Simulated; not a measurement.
# Hg8I4O4, PBE: a self-consistent calculation at fixed positions

Program: an electronic-structure code (development build), plane waves with its own PAW datasets. The cell is strained, with displaced atoms. It was generated, and needn't be a real material.

## Input

Lengths are in Å, energies in eV and positions fractional. Keys for the starting density, mixing and convergence are left out.

```yaml
crystal:
  lattice:
    - [0.06924, 6.955528, -0.016846]
    - [8.813786, -3.390468, 0.018222]
    - [1.348449, 0.029215, -6.626795]
  atoms:
    - { symbol: Hg, position: [0.774075, 0.867662, 0.7746] }
    - { symbol: Hg, position: [0.914553, 0.128594, 0.730138] }
    - { symbol: Hg, position: [0.245774, 0.15101, 0.217839] }
    - { symbol: Hg, position: [0.062918, 0.831169, 0.253731] }
    - { symbol: Hg, position: [0.328436, 0.474913, 0.793257] }
    - { symbol: Hg, position: [0.861327, 0.506689, 0.720557] }
    - { symbol: Hg, position: [0.6583, 0.50221, 0.187544] }
    - { symbol: Hg, position: [0.174116, 0.505224, 0.29892] }
    - { symbol: I, position: [0.443535, 0.215604, 0.642789] }
    - { symbol: I, position: [0.238958, 0.775038, 0.838593] }
    - { symbol: I, position: [0.547073, 0.766818, 0.313593] }
    - { symbol: I, position: [0.775771, 0.236759, 0.161145] }
    - { symbol: O, position: [0.655726, 0.597259, 0.845596] }
    - { symbol: O, position: [0.057281, 0.409832, 0.652275] }
    - { symbol: O, position: [0.379452, 0.401466, 0.166856] }
    - { symbol: O, position: [0.957036, 0.595148, 0.304064] }
kpoints:
  mp_grid: { grid: [3, 2, 3], shift: [0.0, 0.0, 0.5] }
magnetization:
  spin_polarized: false
scf:
  occupations: { method: gaussian, width: 0.1557 }
  lower_state_search: "off"
hamiltonian:
  pseudopotentials: { kind: paw }
  xc: pbe
basis:
  ecutwfc: 420
```

## Result

- Free energy: -142820.4937 eV per cell, -8926.2809 eV per atom (its zero depends on the PAW datasets)
- Energy extrapolated to zero smearing: -142820.4936 eV per cell
- Valence electrons: 252
- k-points at the start of the run: 10
- Spin: not polarised

Electrons near each atom are the smooth valence density's integral over a sphere (radii in Å: Hg 1.40, I 1.40, O 0.95). The spheres may overlap, only waves up to 11 Å⁻¹ are summed, and the values aren't ionic charges.

| Atom | Electrons |
|---|---|
| Hg 1 | 18.69 |
| Hg 2 | 18.68 |
| Hg 3 | 18.50 |
| Hg 4 | 18.58 |
| Hg 5 | 18.54 |
| Hg 6 | 18.67 |
| Hg 7 | 18.93 |
| Hg 8 | 18.68 |
| I 9 | 15.05 |
| I 10 | 15.07 |
| I 11 | 15.08 |
| I 12 | 15.08 |
| O 13 | 5.54 |
| O 14 | 5.62 |
| O 15 | 5.70 |
| O 16 | 5.67 |

Long-wave Fourier components of the smooth valence density, as the integral over the cell of the density times exp(-iG·r), in electrons:

| h k l | d, Å | Re | Im |
|---|---|---|---|
| 0 1 0 | 8.672 | -39.3 | 0.41 |
| 0 0 1 | 6.628 | 8.21 | -1.88 |
| 1 0 0 | 6.496 | 14.9 | -1.64 |
| 1 -1 0 | 6.414 | 16.2 | -0.62 |
| 0 1 1 | 5.856 | 1.70 | 10.1 |
| 1 0 1 | 4.834 | -24.7 | 10.3 |
| 0 1 -1 | 4.825 | -5.26 | -3.07 |
| 1 -1 -1 | 4.777 | 32.5 | -4.15 |
| 1 1 0 | 4.487 | 6.19 | 9.71 |
| 1 0 -1 | 4.467 | 14.6 | -1.41 |
| 1 -1 1 | 4.458 | -18.1 | -4.00 |
| 1 -2 0 | 4.406 | 13.8 | 5.82 |
| 0 2 0 | 4.336 | 4.62 | -0.43 |
| 1 1 1 | 4.020 | 9.73 | -9.11 |

This state isn't known to be the ground state.
